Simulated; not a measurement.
# KRh2Er, r2SCAN: a self-consistent calculation at fixed positions

Program: an electronic-structure code (development build), plane waves with its own PAW datasets. The cell is a known structure type with other elements put in, at an estimated volume. It was generated, and needn't be a real material.

## Input

Lengths are in Å, energies in eV and positions fractional. Keys for the starting density, mixing and convergence are left out.

```yaml
crystal:
  lattice:
    - [3.56342997, 0.0, 0.0]
    - [-1.78171499, 3.08602382, 0.0]
    - [0.0, -2.0573459, 6.43425514]
  atoms:
    - { symbol: K, position: [0.0, 0.0, 0.0] }
    - { symbol: Rh, position: [0.24, 0.48, 0.72] }
    - { symbol: Rh, position: [0.76, 0.52, 0.28] }
    - { symbol: Er, position: [0.5, 0.0, 0.5] }
kpoints:
  mp_grid: { grid: [6, 6, 3], shift: [0.0, 0.0, 0.0] }
magnetization:
  spin_polarized: false
scf:
  occupations: { method: fermi_dirac }
hamiltonian:
  pseudopotentials: { kind: paw }
  xc: r2scan
basis:
  ecutwfc: 500
```

## Result

- Free energy: -26466.3139 eV per cell, -6616.5785 eV per atom (its zero depends on the PAW datasets)
- Energy extrapolated to zero smearing: -26466.1421 eV per cell
- Valence electrons: 65
- k-points at the start of the run: 56 (the crystal's symmetry wasn't imposed)
- Spin: not polarised

Electrons near each atom are the smooth valence density's integral over a sphere (radii in Å: K 1.40, Rh 1.40, Er 1.40). The spheres may overlap, only waves up to 11 Å⁻¹ are summed, and the values aren't ionic charges.

| Atom | Electrons |
|---|---|
| K 1 | 8.22 |
| Rh 2 | 16.57 |
| Rh 3 | 16.57 |
| Er 4 | 20.78 |

Long-wave Fourier components of the smooth valence density, as its integral over the cell times exp(-iG·r), in electrons:

| h k l | d, Å | Re | Im |
|---|---|---|---|
| 0 0 1 | 6.434 | -17.9 | 0.00 |
| 0 0 2 | 3.217 | -0.73 | 0.00 |
| 0 1 -1 | 3.047 | -8.20 | 0.00 |
| 1 -1 0 | 3.047 | -8.20 | 0.00 |
| 1 0 0 | 3.047 | -8.19 | 0.00 |
| 0 1 0 | 2.939 | -1.83 | 0.00 |
| 1 -1 1 | 2.939 | -1.83 | 0.00 |
| 1 0 -1 | 2.939 | -1.82 | 0.00 |
| 0 1 -2 | 2.600 | 35.7 | 0.00 |
| 1 -1 -1 | 2.600 | 35.8 | 0.00 |
| 1 0 1 | 2.600 | 35.8 | 0.00 |
| 0 1 1 | 2.410 | -2.86 | 0.00 |
| 1 -1 2 | 2.410 | -2.86 | 0.00 |
| 1 0 -2 | 2.410 | -2.86 | 0.00 |

This state isn't known to be the ground state.
